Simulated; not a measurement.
# Li2La2O4, PBE with spin-orbit coupling: a self-consistent calculation at fixed positions

Program: an electronic-structure code (development build), plane waves with its own PAW datasets. The cell is a known structure type with other elements put in, then strained and with its atoms displaced. It was generated, and needn't be a real material.

## Input

Lengths are in Å, energies in eV and positions fractional. Keys for the starting density, mixing and convergence are left out.

```yaml
crystal:
  lattice:
    - [-0.022544, 4.591701, -0.004908]
    - [4.510982, -0.022544, -0.013589]
    - [2.259898, 2.290241, -5.228638]
  atoms:
    - { symbol: Li, position: [0.522732, 0.524421, 0.989944] }
    - { symbol: Li, position: [0.278199, 0.770309, 0.489393] }
    - { symbol: La, position: [0.004857, 0.025514, 0.98858] }
    - { symbol: La, position: [0.716794, 0.264774, 0.505959] }
    - { symbol: O, position: [0.229297, 0.194122, 0.535599] }
    - { symbol: O, position: [0.974244, 0.479648, 0.051451] }
    - { symbol: O, position: [0.526228, 0.048622, 0.96897] }
    - { symbol: O, position: [0.789063, 0.760412, 0.440213] }
kpoints:
  mp_grid: { grid: [4, 4, 4], shift: [0.0, 0.0, 0.0] }
magnetization:
  noncollinear: true
  spin_orbit: true
scf:
  occupations: { method: fermi_dirac }
hamiltonian:
  pseudopotentials: { kind: paw_fr }
  xc: pbe
basis:
  ecutwfc: 420
```

## Result

- Free energy: -15200.3424 eV per cell, -1900.0428 eV per atom (its zero depends on the PAW datasets)
- Energy extrapolated to zero smearing: -15200.3424 eV per cell
- Valence electrons: 52
- k-points at the start of the run: 36
- Spin: spinor wavefunctions, with every site's spin moment under 0.01 μB

Electrons near each atom are the smooth valence density's integral over a sphere (radii in Å: Li 1.40, La 1.40, O 0.95). The spheres may overlap, only waves up to 11 Å⁻¹ are summed, and the values aren't ionic charges.

| Atom | Electrons |
|---|---|
| Li 1 | 2.70 |
| Li 2 | 2.79 |
| La 3 | 8.60 |
| La 4 | 8.64 |
| O 5 | 5.73 |
| O 6 | 5.72 |
| O 7 | 5.71 |
| O 8 | 5.74 |

Long-wave Fourier components of the smooth valence density, as its integral over the cell times exp(-iG·r), in electrons:

| h k l | d, Å | Re | Im |
|---|---|---|---|
| 0 0 1 | 5.219 | 0.13 | -0.72 |
| 1 0 1 | 4.206 | 6.67 | -4.69 |
| 1 0 0 | 4.199 | 4.54 | 5.84 |
| 0 1 1 | 4.150 | 5.82 | 4.42 |
| 0 1 0 | 4.132 | 5.81 | -6.80 |
| 1 -1 0 | 3.234 | 0.02 | -3.48 |
| 1 1 1 | 3.202 | 0.00 | 2.13 |
| 1 0 2 | 2.776 | -2.61 | -1.07 |
| 1 0 -1 | 2.770 | -1.08 | 2.33 |
| 0 1 2 | 2.763 | -1.43 | -0.19 |
| 1 -1 -1 | 2.752 | -5.96 | 2.08 |
| 0 1 -1 | 2.747 | -2.76 | -2.91 |
| 1 -1 1 | 2.745 | -5.91 | 2.61 |
| 1 1 2 | 2.736 | -6.01 | -0.76 |

This state isn't known to be the ground state.
